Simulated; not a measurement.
# Na4B8, r2SCAN: a self-consistent calculation at fixed positions

Program: an electronic-structure code (development build), plane waves with its own PAW datasets. The cell is a slab in vacuum. It was generated, and needn't be a real material.

## Input

Lengths are in Å, energies in eV and positions fractional. Keys for the starting density, mixing and convergence are left out.

```yaml
crystal:
  lattice:
    - [3.135746, 0.0, 0.0]
    - [0.100725, -4.403553, 0.0]
    - [0.0, 0.0, 26.62408925]
  atoms:
    - { symbol: Na, position: [0.288991, 0.883237, 0.45390591] }
    - { symbol: Na, position: [0.237414, 0.833014, 0.64144948] }
    - { symbol: Na, position: [0.758533, 0.161311, 0.35581092] }
    - { symbol: Na, position: [0.718323, 0.125235, 0.53490972] }
    - { symbol: B, position: [0.25767, 0.391755, 0.40794782] }
    - { symbol: B, position: [0.198535, 0.32909, 0.60117221] }
    - { symbol: B, position: [0.250942, 0.361468, 0.48202314] }
    - { symbol: B, position: [0.219844, 0.348184, 0.68074025] }
    - { symbol: B, position: [0.782665, 0.617822, 0.31925975] }
    - { symbol: B, position: [0.733781, 0.60648, 0.50904967] }
    - { symbol: B, position: [0.753689, 0.658425, 0.38752569] }
    - { symbol: B, position: [0.632732, 0.599651, 0.56434498] }
kpoints:
  mp_grid: { grid: [6, 4, 1], shift: [0.0, 0.0, 0.0] }
magnetization:
  spin_polarized: false
scf:
  occupations: { method: cold, width: 0.1776 }
  lower_state_search: "off"
hamiltonian:
  pseudopotentials: { kind: paw }
  xc: r2scan
efield:
  axis: 3
  dipole_correction: true
  amplitude: 0.247
basis:
  ecutwfc: 500
```

## Result

- Free energy: -7185.7272 eV per cell, -598.8106 eV per atom (its zero depends on the PAW datasets)
- Energy extrapolated to zero smearing: -7185.7155 eV per cell
- Valence electrons: 60
- k-points at the start of the run: 14
- Spin: not polarised

Electrons near each atom are the smooth valence density's integral over a sphere (radii in Å: Na 1.40, B 1.15). The spheres may overlap, only waves up to 11 Å⁻¹ are summed, and the values aren't ionic charges.

| Atom | Electrons |
|---|---|
| Na 1 | 8.80 |
| Na 2 | 8.52 |
| Na 3 | 8.76 |
| Na 4 | 8.94 |
| B 5 | 2.55 |
| B 6 | 2.38 |
| B 7 | 2.59 |
| B 8 | 2.08 |
| B 9 | 2.25 |
| B 10 | 3.06 |
| B 11 | 2.68 |
| B 12 | 2.87 |

Long-wave Fourier components of the smooth valence density, as its integral over the cell times exp(-iG·r), in electrons:

| h k l | d, Å | Re | Im |
|---|---|---|---|
| 0 0 1 | 26.624 | -46.7 | -1.53 |
| 0 0 2 | 13.312 | 17.9 | 2.00 |
| 0 0 3 | 8.875 | 4.73 | -1.23 |
| 0 0 4 | 6.656 | -8.62 | -0.10 |
| 0 0 5 | 5.325 | -1.09 | 1.11 |
| 0 0 6 | 4.437 | 10.8 | -1.44 |
| 0 1 0 | 4.404 | 7.49 | -0.91 |
| 0 1 1 | 4.345 | -10.7 | 0.81 |
| 0 1 -1 | 4.345 | -2.78 | 0.59 |
| 0 1 2 | 4.181 | 8.78 | -0.21 |
| 0 1 -2 | 4.181 | 0.00 | -0.60 |
| 0 1 3 | 3.945 | -0.32 | -0.30 |
| 0 1 -3 | 3.945 | -1.86 | 1.38 |
| 0 0 7 | 3.803 | -11.4 | 1.37 |

This state isn't known to be the ground state.
